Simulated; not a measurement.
# S2TlCo2, a composed functional: a self-consistent calculation at fixed positions

Program: an electronic-structure code (development build), plane waves with its own PAW datasets. The cell matches entry 1524706 of the Crystallography Open Database, at 1.047 times its volume per atom.

## Input

Lengths are in Å, energies in eV and positions fractional. Keys for the starting density, mixing and convergence are left out.

```yaml
crystal:
  lattice:
    - [0.0, 3.799206, 0.0]
    - [3.799206, 0.0, 0.0]
    - [1.899603, 1.899603, -6.578791]
  atoms:
    - { symbol: S, position: [0.3474, 0.3474, 0.3052], spin: 0.0 }
    - { symbol: S, position: [0.6526, 0.6526, 0.6948], spin: 0.0 }
    - { symbol: Tl, position: [0.0, 0.0, 0.0], spin: 0.0 }
    - { symbol: Co, position: [0.75, 0.25, 0.5], spin: -3.0 }
    - { symbol: Co, position: [0.25, 0.75, 0.5], spin: 3.0 }
kpoints:
  mp_grid: { grid: [5, 5, 3], shift: [0, 0, 0] }
magnetization:
  spin_polarized: true
scf:
  occupations: { method: fermi_dirac, width: 0.0316 }
hamiltonian:
  pseudopotentials: { kind: paw }
  xc:
    exchange: pbe
    correlation: pbe
    exx: { coeff: 0.108, omega: 0.289 }
basis:
  ecutwfc: 420
```

## Result

- Free energy: -23502.0769 eV per cell, -4700.4154 eV per atom (its zero depends on the PAW datasets)
- Energy extrapolated to zero smearing: -23502.0715 eV per cell
- Valence electrons: 59
- k-points at the start of the run: 24
- Spin: collinear
- Total spin moment of the cell: about -4.7 μB

Electrons near each atom are the smooth valence density's integral over a sphere (radii in Å: S 1.32, Tl 1.40, Co 1.39). The spheres may overlap, only waves up to 11 Å⁻¹ are summed, and the values aren't ionic charges. The spin moments are the program's own, from other spheres that don't overlap.

| Atom | Electrons | Spin moment, μB |
|---|---|---|
| S 1 | 5.52 | -0.17 |
| S 2 | 5.52 | -0.17 |
| Tl 3 | 11.16 | -0.02 |
| Co 4 | 16.85 | -2.08 |
| Co 5 | 16.85 | -2.08 |

Long-wave Fourier components of the smooth valence density, as its integral over the cell times exp(-iG·r), in electrons:

| h k l | d, Å | Re | Im |
|---|---|---|---|
| 0 0 1 | 6.579 | -23.9 | 0.00 |
| 0 1 0 | 3.650 | 4.25 | 0.00 |
| 0 1 1 | 3.650 | 4.25 | 0.00 |
| 1 0 0 | 3.650 | 4.25 | 0.00 |
| 1 0 1 | 3.650 | 4.25 | 0.00 |
| 0 0 2 | 3.289 | 29.1 | 0.00 |
| 0 1 2 | 2.872 | 11.2 | 0.00 |
| 0 1 -1 | 2.872 | 11.2 | 0.00 |
| 1 0 2 | 2.872 | 11.2 | 0.00 |
| 1 0 -1 | 2.872 | 11.2 | 0.00 |
| 1 1 1 | 2.686 | -13.2 | 0.00 |
| 1 -1 0 | 2.686 | -13.2 | 0.00 |
| 1 1 0 | 2.487 | 26.9 | 0.00 |
| 1 1 2 | 2.487 | 26.9 | 0.00 |

This state isn't known to be the ground state.
